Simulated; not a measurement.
# B2Rb6As4, PBE: a self-consistent calculation at fixed positions

Program: an electronic-structure code (development build), plane waves with its own PAW datasets. The cell is a known structure type with other elements put in, at an estimated volume. It was generated, and needn't be a real material.

## Input

Lengths are in Å, energies in eV and positions fractional. Keys for the starting density, mixing and convergence are left out.

```yaml
crystal:
  lattice:
    - [4.843538, 4.689081, 0.0]
    - [4.843538, -4.689081, 0.0]
    - [3.356252, 0.0, -8.9624]
  atoms:
    - { symbol: B, position: [0.2147, 0.7853, 0.75] }
    - { symbol: B, position: [0.7853, 0.2147, 0.25] }
    - { symbol: Rb, position: [0.15627, 0.84373, 0.25] }
    - { symbol: Rb, position: [0.84373, 0.15627, 0.75] }
    - { symbol: As, position: [0.09941, 0.65795, 0.64484] }
    - { symbol: As, position: [0.34205, 0.90059, 0.85516] }
    - { symbol: As, position: [0.90059, 0.34205, 0.35516] }
    - { symbol: As, position: [0.65795, 0.09941, 0.14484] }
    - { symbol: Rb, position: [0.34199, 0.24225, 0.4823] }
    - { symbol: Rb, position: [0.75775, 0.65801, 0.0177] }
    - { symbol: Rb, position: [0.65801, 0.75775, 0.5177] }
    - { symbol: Rb, position: [0.24225, 0.34199, 0.9823] }
kpoints:
  mp_grid: { grid: [3, 3, 2], shift: [0.0, 0.0, 0.0] }
magnetization:
  spin_polarized: false
scf:
  occupations: { method: fermi_dirac }
  lower_state_search: "off"
hamiltonian:
  pseudopotentials: { kind: paw }
  xc: pbe
basis:
  ecutwfc: 420
```

## Result

- Free energy: -39344.1578 eV per cell, -3278.6798 eV per atom (its zero depends on the PAW datasets)
- Energy extrapolated to zero smearing: -39344.1575 eV per cell
- Valence electrons: 120
- k-points at the start of the run: 8
- Spin: not polarised

Electrons near each atom are the smooth valence density's integral over a sphere (radii in Å: B 1.15, Rb 1.40, As 1.40). The spheres may overlap, only waves up to 11 Å⁻¹ are summed, and the values aren't ionic charges.

| Atom | Electrons |
|---|---|
| B 1 | 3.20 |
| B 2 | 3.20 |
| Rb 3 | 7.46 |
| Rb 4 | 7.46 |
| As 5 | 14.35 |
| As 6 | 14.35 |
| As 7 | 14.35 |
| As 8 | 14.35 |
| Rb 9 | 7.47 |
| Rb 10 | 7.47 |
| Rb 11 | 7.47 |
| Rb 12 | 7.47 |

Long-wave Fourier components of the smooth valence density, as its integral over the cell times exp(-iG·r), in electrons:

| h k l | d, Å | Re | Im |
|---|---|---|---|
| 0 1 0 | 6.520 | 9.37 | 0.00 |
| 1 0 0 | 6.520 | 9.37 | 0.00 |
| 0 1 1 | 6.047 | -9.68 | 0.00 |
| 1 0 1 | 6.047 | 9.68 | 0.00 |
| 0 1 -1 | 4.735 | 36.6 | 0.00 |
| 1 0 -1 | 4.735 | -36.6 | 0.00 |
| 1 -1 0 | 4.689 | -35.9 | 0.00 |
| 1 1 0 | 4.536 | -2.43 | 0.00 |
| 0 0 2 | 4.481 | -4.95 | 0.00 |
| 0 1 2 | 4.223 | -3.89 | 0.00 |
| 1 0 2 | 4.223 | -3.89 | 0.00 |
| 1 -1 1 | 4.155 | 3.25 | 0.00 |
| 1 -1 -1 | 4.155 | -3.25 | 0.00 |
| 1 1 2 | 3.956 | 9.73 | 0.00 |

This state isn't known to be the ground state.
